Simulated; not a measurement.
# Si2Ir2Nd, PBE: a self-consistent calculation at fixed positions

Program: an electronic-structure code (development build), plane waves with its own PAW datasets. The cell is strained, with displaced atoms. It was generated, and needn't be a real material.

## Input

Lengths are in Å, energies in eV and positions fractional. Keys for the starting density, mixing and convergence are left out.

```yaml
crystal:
  lattice:
    - [-0.072127, 4.103418, 0.07285]
    - [4.059346, -0.072127, 0.025137]
    - [1.96249, 1.925458, -5.14021]
  atoms:
    - { symbol: Si, position: [0.365656, 0.390317, 0.272068] }
    - { symbol: Si, position: [0.605771, 0.617112, 0.802969] }
    - { symbol: Ir, position: [0.81767, 0.206749, 0.475202] }
    - { symbol: Ir, position: [0.288426, 0.716404, 0.465705] }
    - { symbol: Nd, position: [0.991724, 0.044135, 0.973534] }
kpoints:
  mp_grid: { grid: [5, 5, 4], shift: [0.5, 0.0, 0.0] }
magnetization:
  spin_polarized: false
scf:
  occupations: { method: fermi_dirac }
  lower_state_search: "off"
hamiltonian:
  pseudopotentials: { kind: paw }
  xc: pbe
basis:
  ecutwfc: 420
```

## Result

- Free energy: -32474.1856 eV per cell, -6494.8371 eV per atom (its zero depends on the PAW datasets)
- Energy extrapolated to zero smearing: -32473.9030 eV per cell
- Valence electrons: 56
- k-points at the start of the run: 51
- Spin: not polarised

Electrons near each atom are the smooth valence density's integral over a sphere (radii in Å: Si 1.40, Ir 1.40, Nd 1.40). The spheres may overlap, only waves up to 11 Å⁻¹ are summed, and the values aren't ionic charges.

| Atom | Electrons |
|---|---|
| Si 1 | 5.04 |
| Si 2 | 3.57 |
| Ir 3 | 16.23 |
| Ir 4 | 16.34 |
| Nd 5 | 11.58 |

Long-wave Fourier components of the smooth valence density, as the integral over the cell of the density times exp(-iG·r), in electrons:

| h k l | d, Å | Re | Im |
|---|---|---|---|
| 0 0 1 | 5.186 | -16.8 | -3.62 |
| 1 0 0 | 3.860 | 7.98 | -0.53 |
| 0 1 0 | 3.795 | 6.02 | -2.08 |
| 1 0 1 | 3.767 | 2.57 | 2.68 |
| 0 1 1 | 3.762 | 5.85 | -0.26 |
| 1 -1 0 | 2.937 | -8.21 | 13.0 |
| 1 1 1 | 2.834 | -10.9 | -2.47 |
| 1 0 -1 | 2.691 | 5.51 | 0.24 |
| 0 1 -1 | 2.649 | 4.69 | -2.27 |
| 0 1 2 | 2.615 | 5.58 | -0.46 |
| 1 0 2 | 2.598 | 8.19 | 1.81 |
| 0 0 2 | 2.593 | 19.4 | 8.56 |
| 1 -1 -1 | 2.573 | 17.1 | -10.7 |
| 1 -1 1 | 2.538 | 19.7 | -3.90 |

This state isn't known to be the ground state. Spin polarisation was switched off, and a magnetic state may lie much lower.
